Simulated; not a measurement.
# Ni2TbP2, PBE +U: a self-consistent calculation at fixed positions

Program: an electronic-structure code (development build), plane waves with its own PAW datasets. The cell is strained, with displaced atoms. It was generated, and needn't be a real material.

## Input

Lengths are in Å, energies in eV and positions fractional. Keys for the starting density, mixing and convergence are left out.

```yaml
crystal:
  lattice:
    - [-0.002514, 3.839198, -0.02627]
    - [3.931281, -0.002514, 0.017263]
    - [1.943501, 1.950119, -4.800637]
  atoms:
    - { symbol: Ni, position: [0.747325, 0.214924, 0.570663] }
    - { symbol: Ni, position: [0.198182, 0.739826, 0.492087] }
    - { symbol: Tb, position: [0.00619, 0.988915, 0.003596] }
    - { symbol: P, position: [0.352798, 0.399855, 0.230061] }
    - { symbol: P, position: [0.637902, 0.620852, 0.721007] }
kpoints:
  mp_grid: { grid: [5, 5, 4], shift: [0.0, 0.5, 0.5] }
magnetization:
  spin_polarized: true
scf:
  occupations: { method: fermi_dirac }
hamiltonian:
  pseudopotentials: { kind: paw }
  xc: pbe
  hubbard:
    projectors: all-electron-ortho-atomic
    sites:
      - { species: Ni, l: d, u: 6.93, j: 0.49 }
      - { species: Tb, l: f, u: 5.45, j: 0.97 }
basis:
  ecutwfc: 420
```

## Result

- Free energy: -23132.6430 eV per cell, -4626.5286 eV per atom (its zero depends on the PAW datasets)
- Energy extrapolated to zero smearing: -23132.6206 eV per cell
- Valence electrons: 65
- k-points at the start of the run: 50
- Spin: collinear
- Total spin moment of the cell: about 6.0 μB

Electrons near each atom are the smooth valence density's integral over a sphere (radii in Å: Ni 1.38, Tb 1.40, P 1.39). The spheres may overlap, only waves up to 11 Å⁻¹ are summed, and the values aren't ionic charges. The spin moments are the program's own, from other spheres that don't overlap.

| Atom | Electrons | Spin moment, μB |
|---|---|---|
| Ni 1 | 18.47 | -0.01 |
| Ni 2 | 18.41 | -0.02 |
| Tb 3 | 16.78 | 6.00 |
| P 4 | 4.79 | -0.02 |
| P 5 | 5.50 | -0.01 |

Long-wave Fourier components of the smooth valence density, as the integral over the cell of the density times exp(-iG·r), in electrons:

| h k l | d, Å | Re | Im |
|---|---|---|---|
| 0 0 1 | 4.796 | -15.6 | 5.75 |
| 0 1 0 | 3.649 | 11.6 | 1.48 |
| 0 1 1 | 3.626 | 15.0 | 0.10 |
| 1 0 1 | 3.581 | -2.26 | -1.19 |
| 1 0 0 | 3.548 | 14.4 | 0.17 |
| 1 -1 0 | 2.748 | -12.3 | -1.66 |
| 1 1 1 | 2.745 | -11.3 | -2.49 |
| 0 1 -1 | 2.491 | 3.55 | -2.08 |
| 1 0 2 | 2.473 | 25.5 | -3.68 |
| 0 1 2 | 2.470 | 1.58 | 3.18 |
| 1 0 -1 | 2.441 | 13.2 | 0.44 |
| 1 -1 1 | 2.401 | 30.8 | -4.72 |
| 0 0 2 | 2.398 | 27.1 | -9.28 |
| 1 1 2 | 2.386 | 29.4 | -1.79 |

This state isn't known to be the ground state. An open f shell has many self-consistent states, and a run often ends in a higher one.
